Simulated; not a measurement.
# Se4Ru2Hg, a composed functional +U: a self-consistent calculation at fixed positions

Program: an electronic-structure code (development build), plane waves with its own PAW datasets. The cell is a known structure type with other elements put in, at an estimated volume. It was generated, and needn't be a real material.

## Input

Lengths are in Å, energies in eV and positions fractional. Keys for the starting density, mixing and convergence are left out.

```yaml
crystal:
  lattice:
    - [0.0, 5.768016, 0.0]
    - [5.768016, 0.0, 0.0]
    - [2.884008, 2.884008, -5.359528]
  atoms:
    - { symbol: Se, position: [0.405, 0.405, 0.73] }
    - { symbol: Se, position: [0.595, 0.135, 0.27] }
    - { symbol: Se, position: [0.865, 0.865, 0.73] }
    - { symbol: Se, position: [0.135, 0.595, 0.27] }
    - { symbol: Ru, position: [0.75, 0.25, 0.5] }
    - { symbol: Ru, position: [0.5, 0.5, 0.0] }
    - { symbol: Hg, position: [0.0, 0.0, 0.0] }
kpoints:
  mp_grid: { grid: [4, 4, 4], shift: [0.0, 0.0, 0.5] }
magnetization:
  spin_polarized: false
scf:
  occupations: { method: fermi_dirac }
  lower_state_search: "off"
hamiltonian:
  pseudopotentials: { kind: paw }
  xc: { exchange: { pbe: 0.14, rpbe: 0.86 }, correlation: pbesol }
  hubbard:
    projectors: all-electron-ortho-atomic
    sites: [{ species: Ru, l: d, u_eff: 3.82 }]
basis:
  ecutwfc: 420
```

## Result

- Free energy: -47544.3858 eV per cell, -6792.0551 eV per atom (its zero depends on the PAW datasets)
- Energy extrapolated to zero smearing: -47544.3133 eV per cell
- Valence electrons: 116
- k-points at the start of the run: 12
- Spin: not polarised

Electrons near each atom are the smooth valence density's integral over a sphere (radii in Å: Se 1.40, Ru 1.40, Hg 1.40). The spheres may overlap, only waves up to 11 Å⁻¹ are summed, and the values aren't ionic charges.

| Atom | Electrons |
|---|---|
| Se 1 | 15.17 |
| Se 2 | 15.17 |
| Se 3 | 15.17 |
| Se 4 | 15.17 |
| Ru 5 | 15.27 |
| Ru 6 | 15.33 |
| Hg 7 | 18.66 |

Eigenvalues of the Hubbard occupation matrices (for one spin):

- Ru 5 4d: 0.56 0.63 0.63 0.94 0.94
- Ru 6 4d: 0.61 0.61 0.61 0.92 0.94

Long-wave Fourier components of the smooth valence density, as its integral over the cell times exp(-iG·r), in electrons:

| h k l | d, Å | Re | Im |
|---|---|---|---|
| 0 0 1 | 5.359 | 9.97 | 0.00 |
| 0 1 0 | 5.079 | -1.11 | -13.2 |
| 0 1 1 | 5.079 | -1.11 | 13.2 |
| 1 0 0 | 5.079 | -1.11 | 13.2 |
| 1 0 1 | 5.079 | -1.11 | -13.2 |
| 1 1 1 | 4.079 | 16.0 | 0.00 |
| 1 -1 0 | 4.079 | 16.0 | 0.00 |
| 1 1 0 | 3.246 | 33.9 | 44.5 |
| 1 1 2 | 3.246 | 33.9 | -44.5 |
| 1 -1 1 | 3.246 | 33.9 | 44.5 |
| 1 -1 -1 | 3.246 | 33.9 | -44.5 |
| 0 1 2 | 3.038 | 7.39 | -9.71 |
| 0 1 -1 | 3.038 | 7.39 | 9.71 |
| 1 0 2 | 3.038 | 7.39 | 9.71 |

This state isn't known to be the ground state.
